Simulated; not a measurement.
# HoO, r2SCAN with spin-orbit coupling: a self-consistent calculation at fixed positions

Program: an electronic-structure code (development build), plane waves with its own PAW datasets. The cell is a known structure type with other elements put in, then strained and with its atoms displaced. It was generated, and needn't be a real material.

## Input

Lengths are in Å, energies in eV and positions fractional. Keys for the starting density, mixing and convergence are left out.

```yaml
crystal:
  lattice:
    - [-0.092464, 2.515229, 2.300185]
    - [2.405792, -0.069865, 2.277586]
    - [2.411779, 2.498617, -0.075852]
  atoms:
    - { symbol: Ho, position: [0.983754, 0.999059, 0.013078], spin: 4, spin_axis: [-0.02712, 0.73768, 0.67461] }
    - { symbol: O, position: [0.484926, 0.469814, 0.547252] }
kpoints:
  mp_grid: { grid: [6, 6, 6], shift: [0.0, 0.0, 0.5] }
magnetization:
  noncollinear: true
  spin_orbit: true
scf:
  occupations: { method: fermi_dirac, width: 0.0814 }
hamiltonian:
  pseudopotentials: { kind: paw_fr }
  xc: r2scan
basis:
  ecutwfc: 500
```

## Result

- Free energy: -11882.8235 eV per cell, -5941.4118 eV per atom (its zero depends on the PAW datasets)
- Energy extrapolated to zero smearing: -11882.7983 eV per cell
- Valence electrons: 27
- k-points at the start of the run: 216
- Spin: spinor wavefunctions
- Total spin moment of the cell: about (-0.1, 2.5, 2.3) μB

Electrons near each atom are the smooth valence density's integral over a sphere (radii in Å: Ho 1.40, O 0.95). The spheres may overlap, only waves up to 11 Å⁻¹ are summed, and the values aren't ionic charges. The spin moments are the program's own, under a smooth weight round each atom that overlaps its neighbours', so an atom can show some of a neighbour's spin and they needn't add up to the total.

| Atom | Electrons | Spin moment (x, y, z), μB |
|---|---|---|
| Ho 1 | 19.08 | -0.09, 2.45, 2.24 |
| O 2 | 5.71 | 0.00, 0.04, 0.04 |

Long-wave Fourier components of the smooth valence density, as its integral over the cell times exp(-iG·r), in electrons:

| h k l | d, Å | Re | Im |
|---|---|---|---|
| 1 0 0 | 2.863 | 8.72 | 0.93 |
| 0 0 1 | 2.842 | 8.87 | 0.20 |
| 0 1 0 | 2.823 | 8.76 | -0.75 |
| 1 1 1 | 2.722 | 8.45 | 0.39 |
| 1 0 1 | 2.540 | 15.9 | -0.57 |
| 0 1 1 | 2.452 | 15.5 | -1.30 |
| 1 1 0 | 2.325 | 14.5 | 2.23 |
| 1 -1 0 | 1.796 | 10.6 | 0.53 |
| 0 1 -1 | 1.735 | 9.78 | 1.81 |
| 1 1 2 | 1.734 | 9.99 | -1.17 |
| 1 0 -1 | 1.724 | 9.67 | 2.31 |
| 2 1 1 | 1.696 | 9.67 | 1.15 |
| 1 2 1 | 1.653 | 9.27 | 0.62 |
| 1 -1 1 | 1.532 | 4.54 | 0.79 |

A later search on this cell and these settings reached a lower state, so the state above isn't the ground state. An open f shell has many self-consistent states, and a run often ends in a higher one.
